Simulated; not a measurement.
# Ru2LiO6Ag3, r2SCAN: a self-consistent calculation at fixed positions

Program: an electronic-structure code (development build), plane waves with its own PAW datasets. The cell is disordered. It was generated, and needn't be a real material.

## Input

Lengths are in Å, energies in eV and positions fractional. Keys for the starting density, mixing and convergence are left out.

```yaml
crystal:
  lattice:
    - [5.687317, -0.786412, -1.243317]
    - [-0.473109, 6.193624, -0.578992]
    - [0.633425, 0.51317, 4.42865]
  atoms:
    - { symbol: Ru, position: [0.091935, 0.479322, 0.528837] }
    - { symbol: Ru, position: [0.741937, 0.676953, 0.09572] }
    - { symbol: Li, position: [0.950684, 0.861058, 0.614687] }
    - { symbol: O, position: [0.693691, 0.247096, 0.156486] }
    - { symbol: O, position: [0.378228, 0.748323, 0.180076] }
    - { symbol: O, position: [0.572662, 0.76107, 0.51071] }
    - { symbol: O, position: [0.931861, 0.122039, 0.923862] }
    - { symbol: O, position: [0.693274, 0.058371, 0.457942] }
    - { symbol: O, position: [0.938431, 0.403176, 0.989762] }
    - { symbol: Ag, position: [0.612766, 0.403306, 0.590177] }
    - { symbol: Ag, position: [0.322155, 0.359756, 0.059704] }
    - { symbol: Ag, position: [0.407153, 0.985436, 0.784967] }
kpoints:
  mp_grid: { grid: [3, 3, 4], shift: [0.5, 0.0, 0.5] }
magnetization:
  spin_polarized: false
scf:
  occupations: { method: cold, width: 0.1635 }
  lower_state_search: "off"
hamiltonian:
  pseudopotentials: { kind: paw }
  xc: r2scan
basis:
  ecutwfc: 500
```

## Result

- Free energy: -38182.1546 eV per cell, -3181.8462 eV per atom (its zero depends on the PAW datasets)
- Energy extrapolated to zero smearing: -38182.1651 eV per cell
- Valence electrons: 128
- k-points at the start of the run: 18
- Spin: not polarised

Electrons near each atom are the smooth valence density's integral over a sphere (radii in Å: Ru 1.40, Li 1.40, O 0.95, Ag 1.40). The spheres may overlap, only waves up to 11 Å⁻¹ are summed, and the values aren't ionic charges.

| Atom | Electrons |
|---|---|
| Ru 1 | 14.64 |
| Ru 2 | 14.69 |
| Li 3 | 2.89 |
| O 4 | 5.40 |
| O 5 | 5.40 |
| O 6 | 5.43 |
| O 7 | 5.37 |
| O 8 | 5.39 |
| O 9 | 5.45 |
| Ag 10 | 18.13 |
| Ag 11 | 18.08 |
| Ag 12 | 17.96 |

Long-wave Fourier components of the smooth valence density, as the integral over the cell of the density times exp(-iG·r), in electrons:

| h k l | d, Å | Re | Im |
|---|---|---|---|
| 0 1 0 | 6.129 | -21.1 | -12.1 |
| 1 0 0 | 5.750 | -23.5 | 6.78 |
| 1 -1 0 | 4.648 | -3.79 | -0.10 |
| 0 0 1 | 4.486 | 5.78 | 7.27 |
| 1 1 0 | 3.850 | -14.9 | -2.69 |
| 1 0 -1 | 3.696 | -4.34 | -3.75 |
| 0 1 -1 | 3.629 | -0.31 | -16.7 |
| 0 1 1 | 3.611 | 10.2 | 8.58 |
| 1 0 1 | 3.397 | 6.84 | -13.1 |
| 1 -1 -1 | 3.340 | 4.03 | 13.6 |
| 1 -1 1 | 3.126 | 26.4 | -10.7 |
| 0 2 0 | 3.064 | 9.90 | 20.3 |
| 1 1 -1 | 3.014 | -18.3 | -3.18 |
| 1 -2 0 | 2.942 | -12.0 | 0.06 |

This state isn't known to be the ground state.
